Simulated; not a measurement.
# In5Ba, a composed functional: a self-consistent calculation at fixed positions

Program: an electronic-structure code (development build), plane waves with its own PAW datasets. The cell is a known structure type with other elements put in, then strained and with its atoms displaced. It was generated, and needn't be a real material.

## Input

Lengths are in Å, energies in eV and positions fractional. Keys for the starting density, mixing and convergence are left out.

```yaml
crystal:
  lattice:
    - [3.208664, 5.490186, 0.030626]
    - [-3.237613, 5.506899, -0.020152]
    - [0.040309, 0.0048, 5.136498]
  atoms:
    - { symbol: In, position: [0.393956, 0.264639, 0.027183] }
    - { symbol: In, position: [0.692691, 0.691181, 0.000101] }
    - { symbol: Ba, position: [0.980391, 0.008133, 0.003507] }
    - { symbol: In, position: [0.53955, 0.556501, 0.502811] }
    - { symbol: In, position: [0.510431, 0.947816, 0.478007] }
    - { symbol: In, position: [0.961084, 0.533316, 0.465483] }
kpoints:
  mp_grid: { grid: [2, 2, 2], shift: [0, 0, 0] }
magnetization:
  spin_polarized: false
scf:
  occupations: { method: fermi_dirac }
hamiltonian:
  pseudopotentials: { kind: paw }
  xc: { preset: r2scan0, exx: 0.208 }
basis:
  ecutwfc: 500
```

## Result

The hybrid ran on the mesh above. Its free energy and density were then corrected to a 3×3×4 mesh, by adding the change that an r2SCAN run showed between the two meshes.

- Free energy: -34022.1175 eV per cell, -5670.3529 eV per atom (its zero depends on the PAW datasets)
- Valence electrons: 75
- k-points at the start of the run: 8
- Spin: not polarised

Electrons near each atom are the smooth valence density's integral over a sphere (radii in Å: In 1.40, Ba 1.40). The spheres may overlap, only waves up to 11 Å⁻¹ are summed, and the values aren't ionic charges.

| Atom | Electrons |
|---|---|
| In 1 | 11.40 |
| In 2 | 11.58 |
| Ba 3 | 7.33 |
| In 4 | 11.63 |
| In 5 | 11.65 |
| In 6 | 11.52 |

Long-wave Fourier components of the smooth valence density, as its integral over the cell times exp(-iG·r), in electrons:

| h k l | d, Å | Re | Im |
|---|---|---|---|
| 0 1 0 | 5.574 | -8.59 | 8.43 |
| 1 0 0 | 5.548 | -16.4 | 10.3 |
| 1 1 0 | 5.498 | -19.5 | -6.89 |
| 0 0 1 | 5.136 | -3.82 | -5.46 |
| 0 1 -1 | 3.801 | 10.1 | -9.14 |
| 1 0 1 | 3.797 | 3.29 | -1.06 |
| 1 1 1 | 3.757 | 4.16 | 13.5 |
| 0 1 1 | 3.753 | 8.43 | -7.85 |
| 1 1 -1 | 3.750 | 2.16 | 5.53 |
| 1 0 -1 | 3.742 | 4.02 | -1.62 |
| 1 -1 0 | 3.223 | 10.6 | -4.82 |
| 1 2 0 | 3.194 | 14.5 | 0.85 |
| 2 1 0 | 3.179 | 13.0 | -0.21 |
| 0 2 0 | 2.787 | 8.00 | -6.91 |

This state isn't known to be the ground state.
